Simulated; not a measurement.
# Te4Au2I2, PBE: a self-consistent calculation at fixed positions

Program: an electronic-structure code (development build), plane waves with its own PAW datasets. The cell is strained, with displaced atoms. It was generated, and needn't be a real material.

## Input

Lengths are in Å, energies in eV and positions fractional. Keys for the starting density, mixing and convergence are left out.

```yaml
crystal:
  lattice:
    - [4.21846, -0.013406, -0.00929]
    - [-0.041577, 13.008039, -0.006036]
    - [-0.010859, -0.002275, 4.848671]
  atoms:
    - { symbol: Te, position: [0.491405, 0.079218, 0.196532] }
    - { symbol: Te, position: [0.495037, 0.420864, 0.198213] }
    - { symbol: Te, position: [0.495621, 0.917759, 0.817447] }
    - { symbol: Te, position: [0.504783, 0.583168, 0.809882] }
    - { symbol: Au, position: [0.005037, 0.001737, 0.504311] }
    - { symbol: Au, position: [0.991561, 0.495242, 0.507397] }
    - { symbol: I, position: [0.000815, 0.245501, 0.72111] }
    - { symbol: I, position: [0.994139, 0.750731, 0.26275] }
kpoints:
  mp_grid: { grid: [4, 2, 4], shift: [0.5, 0.0, 0.5] }
magnetization:
  spin_polarized: false
scf:
  occupations: { method: fermi_dirac }
  lower_state_search: "off"
hamiltonian:
  pseudopotentials: { kind: paw }
  xc: pbe
basis:
  ecutwfc: 420
```

## Result

- Free energy: -69245.0520 eV per cell, -8655.6315 eV per atom (its zero depends on the PAW datasets)
- Energy extrapolated to zero smearing: -69245.0351 eV per cell
- Valence electrons: 136
- k-points at the start of the run: 16
- Spin: not polarised

Electrons near each atom are the smooth valence density's integral over a sphere (radii in Å: Te 1.40, Au 1.40, I 1.40). The spheres may overlap, only waves up to 11 Å⁻¹ are summed, and the values aren't ionic charges.

| Atom | Electrons |
|---|---|
| Te 1 | 13.97 |
| Te 2 | 13.96 |
| Te 3 | 13.95 |
| Te 4 | 13.94 |
| Au 5 | 17.79 |
| Au 6 | 17.79 |
| I 7 | 15.02 |
| I 8 | 15.02 |

Long-wave Fourier components of the smooth valence density, as its integral over the cell times exp(-iG·r), in electrons:

| h k l | d, Å | Re | Im |
|---|---|---|---|
| 0 1 0 | 13.008 | 0.59 | -0.15 |
| 0 2 0 | 6.504 | 33.0 | -0.16 |
| 0 0 1 | 4.849 | -16.7 | 0.33 |
| 0 1 -1 | 4.545 | -3.69 | 2.99 |
| 0 1 1 | 4.542 | 4.68 | 2.77 |
| 0 3 0 | 4.336 | -1.03 | -1.76 |
| 1 0 0 | 4.218 | 7.94 | -0.25 |
| 1 -1 0 | 4.020 | 1.39 | -0.99 |
| 1 1 0 | 4.005 | -0.58 | -3.03 |
| 0 2 -1 | 3.889 | -17.5 | -0.23 |
| 0 2 1 | 3.885 | -15.5 | 0.01 |
| 1 -2 0 | 3.550 | -19.0 | -0.58 |
| 1 2 0 | 3.529 | -18.4 | -0.55 |
| 0 4 0 | 3.252 | 28.8 | 2.09 |

This state isn't known to be the ground state.
